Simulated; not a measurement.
# Hf2Ta2Sn2O10, a composed functional: a self-consistent calculation at fixed positions

Program: an electronic-structure code (development build), plane waves with its own PAW datasets. The cell is a known structure type with other elements put in, at an estimated volume. It was generated, and needn't be a real material.

## Input

Lengths are in Å, energies in eV and positions fractional. Keys for the starting density, mixing and convergence are left out.

```yaml
crystal:
  lattice:
    - [4.009443, 4.295972, 0.0]
    - [4.009443, -4.295972, 0.0]
    - [3.909129, 0.0, -6.896731]
  atoms:
    - { symbol: Hf, position: [0.3128, 0.6872, 0.25] }
    - { symbol: Hf, position: [0.6872, 0.3128, 0.75] }
    - { symbol: Ta, position: [0.0, 0.0, 0.0] }
    - { symbol: Ta, position: [0.0, 0.0, 0.5] }
    - { symbol: Sn, position: [0.36046, 0.63954, 0.75] }
    - { symbol: Sn, position: [0.63954, 0.36046, 0.25] }
    - { symbol: O, position: [0.0673, 0.9327, 0.25] }
    - { symbol: O, position: [0.9327, 0.0673, 0.75] }
    - { symbol: O, position: [0.6976, 0.7006, 0.1495] }
    - { symbol: O, position: [0.2994, 0.3024, 0.3505] }
    - { symbol: O, position: [0.3024, 0.2994, 0.8505] }
    - { symbol: O, position: [0.7006, 0.6976, 0.6495] }
    - { symbol: O, position: [0.2377, 0.7639, 0.94] }
    - { symbol: O, position: [0.2361, 0.7623, 0.56] }
    - { symbol: O, position: [0.7623, 0.2361, 0.06] }
    - { symbol: O, position: [0.7639, 0.2377, 0.44] }
kpoints:
  mp_grid: { grid: [4, 4, 3], shift: [0.5, 0.5, 0.0] }
magnetization:
  spin_polarized: false
scf:
  occupations: { method: fermi_dirac }
  lower_state_search: "off"
hamiltonian:
  pseudopotentials: { kind: paw }
  xc: { exchange: rpw86, correlation: pbe }
basis:
  ecutwfc: 420
```

## Result

- Free energy: -69474.5634 eV per cell, -4342.1602 eV per atom (its zero depends on the PAW datasets)
- Energy extrapolated to zero smearing: -69474.3526 eV per cell
- Valence electrons: 166
- k-points at the start of the run: 16
- Spin: not polarised

Electrons near each atom are the smooth valence density's integral over a sphere (radii in Å: Hf 1.40, Ta 1.40, Sn 1.40, O 0.95). The spheres may overlap, only waves up to 11 Å⁻¹ are summed, and the values aren't ionic charges.

| Atom | Electrons |
|---|---|
| Hf 1 | 24.02 |
| Hf 2 | 24.02 |
| Ta 3 | 11.39 |
| Ta 4 | 11.39 |
| Sn 5 | 13.74 |
| Sn 6 | 13.74 |
| O 7 | 5.79 |
| O 8 | 5.79 |
| O 9 | 5.87 |
| O 10 | 5.87 |
| O 11 | 5.87 |
| O 12 | 5.87 |
| O 13 | 5.79 |
| O 14 | 5.79 |
| O 15 | 5.79 |
| O 16 | 5.79 |

Long-wave Fourier components of the smooth valence density, as its integral over the cell times exp(-iG·r), in electrons:

| h k l | d, Å | Re | Im |
|---|---|---|---|
| 0 1 0 | 5.416 | -6.54 | 0.00 |
| 1 0 0 | 5.416 | -6.54 | 0.00 |
| 0 1 1 | 5.375 | 20.5 | 0.00 |
| 1 0 1 | 5.375 | -20.5 | 0.00 |
| 1 -1 0 | 4.296 | -7.99 | 0.00 |
| 1 -1 1 | 3.646 | 3.19 | 0.00 |
| 1 -1 -1 | 3.646 | -3.19 | 0.00 |
| 0 1 -1 | 3.637 | -17.9 | 0.00 |
| 1 0 -1 | 3.637 | 17.9 | 0.00 |
| 0 1 2 | 3.599 | 53.8 | 0.00 |
| 1 0 2 | 3.599 | 53.8 | 0.00 |
| 1 1 0 | 3.488 | 84.4 | 0.00 |
| 0 0 2 | 3.448 | -41.9 | 0.00 |
| 1 1 2 | 3.444 | -42.5 | 0.00 |

This state isn't known to be the ground state.
